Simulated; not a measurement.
# P2Ag2K4, a composed functional: a self-consistent calculation at fixed positions

Program: an electronic-structure code (development build), plane waves with its own PAW datasets. The cell is strained, with displaced atoms. It was generated, and needn't be a real material.

## Input

Lengths are in Å, energies in eV and positions fractional. Keys for the starting density, mixing and convergence are left out.

```yaml
crystal:
  lattice:
    - [5.008742, 3.964562, 0.107333]
    - [4.945972, -3.884503, 0.098795]
    - [-0.125277, -0.006618, -6.137107]
  atoms:
    - { symbol: P, position: [0.248066, 0.750635, 0.752005] }
    - { symbol: P, position: [0.762017, 0.234886, 0.261264] }
    - { symbol: Ag, position: [0.497162, 0.489986, 0.005177] }
    - { symbol: Ag, position: [0.501547, 0.482296, 0.494777] }
    - { symbol: K, position: [0.695297, 0.975361, 0.759609] }
    - { symbol: K, position: [0.309304, 0.034816, 0.257234] }
    - { symbol: K, position: [0.995549, 0.684999, 0.252391] }
    - { symbol: K, position: [0.035043, 0.293906, 0.768553] }
kpoints:
  mp_grid: { grid: [3, 3, 3], shift: [0.0, 0.5, 0.5] }
magnetization:
  spin_polarized: false
scf:
  occupations: { method: fermi_dirac }
  lower_state_search: "off"
hamiltonian:
  pseudopotentials: { kind: paw }
  xc: { exchange: r2scan, correlation: pbe }
basis:
  ecutwfc: 500
```

## Result

- Free energy: -22899.0607 eV per cell, -2862.3826 eV per atom (its zero depends on the PAW datasets)
- Energy extrapolated to zero smearing: -22899.0607 eV per cell
- Valence electrons: 84
- k-points at the start of the run: 14
- Spin: not polarised

Electrons near each atom are the smooth valence density's integral over a sphere (radii in Å: P 1.39, Ag 1.40, K 1.40). The spheres may overlap, only waves up to 11 Å⁻¹ are summed, and the values aren't ionic charges.

| Atom | Electrons |
|---|---|
| P 1 | 4.37 |
| P 2 | 4.41 |
| Ag 3 | 18.06 |
| Ag 4 | 18.08 |
| K 5 | 7.84 |
| K 6 | 7.84 |
| K 7 | 7.84 |
| K 8 | 7.84 |

Long-wave Fourier components of the smooth valence density, as the integral over the cell of the density times exp(-iG·r), in electrons:

| h k l | d, Å | Re | Im |
|---|---|---|---|
| 1 0 0 | 6.210 | -24.3 | -1.50 |
| 0 0 1 | 6.133 | 0.62 | -1.16 |
| 0 1 0 | 6.114 | -23.9 | -3.74 |
| 1 1 0 | 4.974 | 26.4 | 3.60 |
| 1 0 -1 | 4.424 | 4.48 | -1.01 |
| 0 1 -1 | 4.383 | -3.17 | -1.28 |
| 1 0 1 | 4.306 | -3.36 | 0.56 |
| 0 1 1 | 4.279 | 2.95 | 1.92 |
| 1 1 -1 | 3.943 | -1.03 | 0.31 |
| 1 -1 0 | 3.924 | 18.7 | -1.59 |
| 1 1 1 | 3.788 | 0.13 | -1.22 |
| 1 -1 -1 | 3.308 | 21.0 | 1.66 |
| 1 -1 1 | 3.303 | -20.6 | 2.89 |
| 2 0 0 | 3.105 | 24.2 | -1.23 |

This state isn't known to be the ground state.
